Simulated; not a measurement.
# Ti2B2O6, a composed functional: a self-consistent calculation at fixed positions

Program: an electronic-structure code (development build), plane waves with its own PAW datasets. The cell is a known structure type with other elements put in, at an estimated volume. It was generated, and needn't be a real material.

## Input

Lengths are in Å, energies in eV and positions fractional. Keys for the starting density, mixing and convergence are left out.

```yaml
crystal:
  lattice:
    - [4.7361703, 0.0, 0.0]
    - [-2.36808565, 4.10164752, 0.0]
    - [0.0, -2.73442868, 4.9443546]
  atoms:
    - { symbol: Ti, position: [0.0, 0.0, 0.0] }
    - { symbol: Ti, position: [0.5, 0.0, 0.5] }
    - { symbol: B, position: [0.25, 0.5, 0.75] }
    - { symbol: B, position: [0.75, 0.5, 0.25] }
    - { symbol: O, position: [0.54838, 0.5, 0.75] }
    - { symbol: O, position: [0.25, 0.79838, 0.75] }
    - { symbol: O, position: [0.95162, 0.20162, 0.75] }
    - { symbol: O, position: [0.45162, 0.5, 0.25] }
    - { symbol: O, position: [0.75, 0.20162, 0.25] }
    - { symbol: O, position: [0.04838, 0.79838, 0.25] }
kpoints:
  mp_grid: { grid: [5, 5, 4], shift: [0.0, 0.5, 0.5] }
magnetization:
  spin_polarized: false
scf:
  occupations: { method: cold, width: 0.2034 }
  lower_state_search: "off"
hamiltonian:
  pseudopotentials: { kind: paw }
  xc: { exchange: rpbe, correlation: lda }
total_charge: -2
basis:
  ecutwfc: 420
```

## Result

- Free energy: -8825.8059 eV per cell, -882.5806 eV per atom (its zero depends on the PAW datasets)
- Energy extrapolated to zero smearing: -8825.7779 eV per cell
- Valence electrons: 68
- k-points at the start of the run: 30
- Spin: not polarised

Electrons near each atom are the smooth valence density's integral over a sphere (radii in Å: Ti 1.40, B 1.15, O 0.95). The spheres may overlap, only waves up to 11 Å⁻¹ are summed, and the values aren't ionic charges.

| Atom | Electrons |
|---|---|
| Ti 1 | 11.65 |
| Ti 2 | 11.65 |
| B 3 | 5.03 |
| B 4 | 5.03 |
| O 5 | 5.99 |
| O 6 | 5.99 |
| O 7 | 5.99 |
| O 8 | 5.99 |
| O 9 | 5.99 |
| O 10 | 5.99 |

Long-wave Fourier components of the smooth valence density, as its integral over the cell times exp(-iG·r), in electrons:

| h k l | d, Å | Re | Im |
|---|---|---|---|
| 1 0 -1 | 3.589 | 9.67 | 0.00 |
| 0 1 0 | 3.589 | 9.67 | 0.00 |
| 1 -1 1 | 3.589 | 9.67 | 0.00 |
| 1 0 1 | 2.751 | 19.5 | 0.00 |
| 0 1 -2 | 2.751 | 19.5 | 0.00 |
| 1 -1 -1 | 2.751 | 19.5 | 0.00 |
| 0 0 2 | 2.472 | -12.7 | 0.00 |
| 2 -1 0 | 2.368 | 2.81 | 0.00 |
| 1 1 -1 | 2.368 | 2.81 | 0.00 |
| 1 -2 1 | 2.368 | 2.81 | 0.00 |
| 1 1 -2 | 2.136 | -16.8 | 0.00 |
| 2 -1 1 | 2.136 | -16.8 | 0.00 |
| 1 1 0 | 2.136 | 16.8 | 0.00 |
| 1 -2 0 | 2.136 | -16.8 | 0.00 |

This state isn't known to be the ground state.
